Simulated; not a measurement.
# ThBa2Cu2S5, a composed functional: a self-consistent calculation at fixed positions

Program: an electronic-structure code (development build), plane waves with its own PAW datasets. The cell is strained, with displaced atoms. It was generated, and needn't be a real material. It carries a charge of +2 e.

## Input

Lengths are in Å, energies in eV and positions fractional. Keys for the starting density, mixing and convergence are left out.

```yaml
crystal:
  lattice:
    - [0.002003, 4.139219, 0.000945]
    - [6.816876, -2.06631, -0.00139]
    - [-2.708532, 2.066365, -8.452922]
  atoms:
    - { symbol: Th, position: [0.005322, 0.011427, 0.010587] }
    - { symbol: Ba, position: [0.192735, 0.668989, 0.304189] }
    - { symbol: Ba, position: [0.821918, 0.336092, 0.695089] }
    - { symbol: Cu, position: [0.548978, 0.81829, 0.70179] }
    - { symbol: Cu, position: [0.455081, 0.185647, 0.297068] }
    - { symbol: S, position: [0.159856, 0.973477, 0.680238] }
    - { symbol: S, position: [0.846351, 0.017454, 0.313665] }
    - { symbol: S, position: [0.396397, 0.713769, 0.935914] }
    - { symbol: S, position: [0.622593, 0.293689, 0.069619] }
    - { symbol: S, position: [0.505787, 0.504468, 0.500338] }
kpoints:
  mp_grid: { grid: [5, 3, 2], shift: [0.0, 0.5, 0.5] }
magnetization:
  spin_polarized: false
scf:
  occupations: { method: gaussian, width: 0.0237 }
  lower_state_search: "off"
hamiltonian:
  pseudopotentials: { kind: paw }
  xc: { exchange: r2scan, correlation: pbe }
total_charge: 2
basis:
  ecutwfc: 500
```

## Result

- Free energy: -42995.9761 eV per cell, -4299.5976 eV per atom (its zero depends on the PAW datasets)
- Energy extrapolated to zero smearing: -42995.9734 eV per cell
- Valence electrons: 98
- k-points at the start of the run: 15
- Spin: not polarised

Electrons near each atom are the smooth valence density's integral over a sphere (radii in Å: Th 1.40, Ba 1.40, Cu 1.40, S 1.32). The spheres may overlap, only waves up to 11 Å⁻¹ are summed, and the values aren't ionic charges.

| Atom | Electrons |
|---|---|
| Th 1 | 8.44 |
| Ba 2 | 7.29 |
| Ba 3 | 7.28 |
| Cu 4 | 18.47 |
| Cu 5 | 18.47 |
| S 6 | 5.34 |
| S 7 | 5.40 |
| S 8 | 5.35 |
| S 9 | 5.40 |
| S 10 | 5.31 |

Long-wave Fourier components of the smooth valence density, as the integral over the cell of the density times exp(-iG·r), in electrons:

| h k l | d, Å | Re | Im |
|---|---|---|---|
| 0 0 1 | 8.454 | -6.29 | -0.99 |
| 0 1 0 | 6.493 | 18.2 | -0.19 |
| 0 1 -1 | 6.132 | 29.7 | -0.44 |
| 0 1 1 | 4.525 | -20.1 | -0.96 |
| 0 0 2 | 4.227 | -25.0 | -1.50 |
| 0 1 -2 | 4.172 | -16.8 | 0.95 |
| 1 0 0 | 3.923 | -26.1 | 0.42 |
| 1 -1 1 | 3.921 | -23.6 | -0.18 |
| 1 0 1 | 3.765 | 0.41 | -0.02 |
| 1 -1 0 | 3.764 | -4.42 | 0.44 |
| 0 2 -1 | 3.397 | 30.1 | -1.12 |
| 1 0 -1 | 3.383 | 18.5 | 0.00 |
| 1 -1 2 | 3.380 | 21.4 | 0.00 |
| 0 2 0 | 3.246 | -16.1 | 0.35 |

This state isn't known to be the ground state.
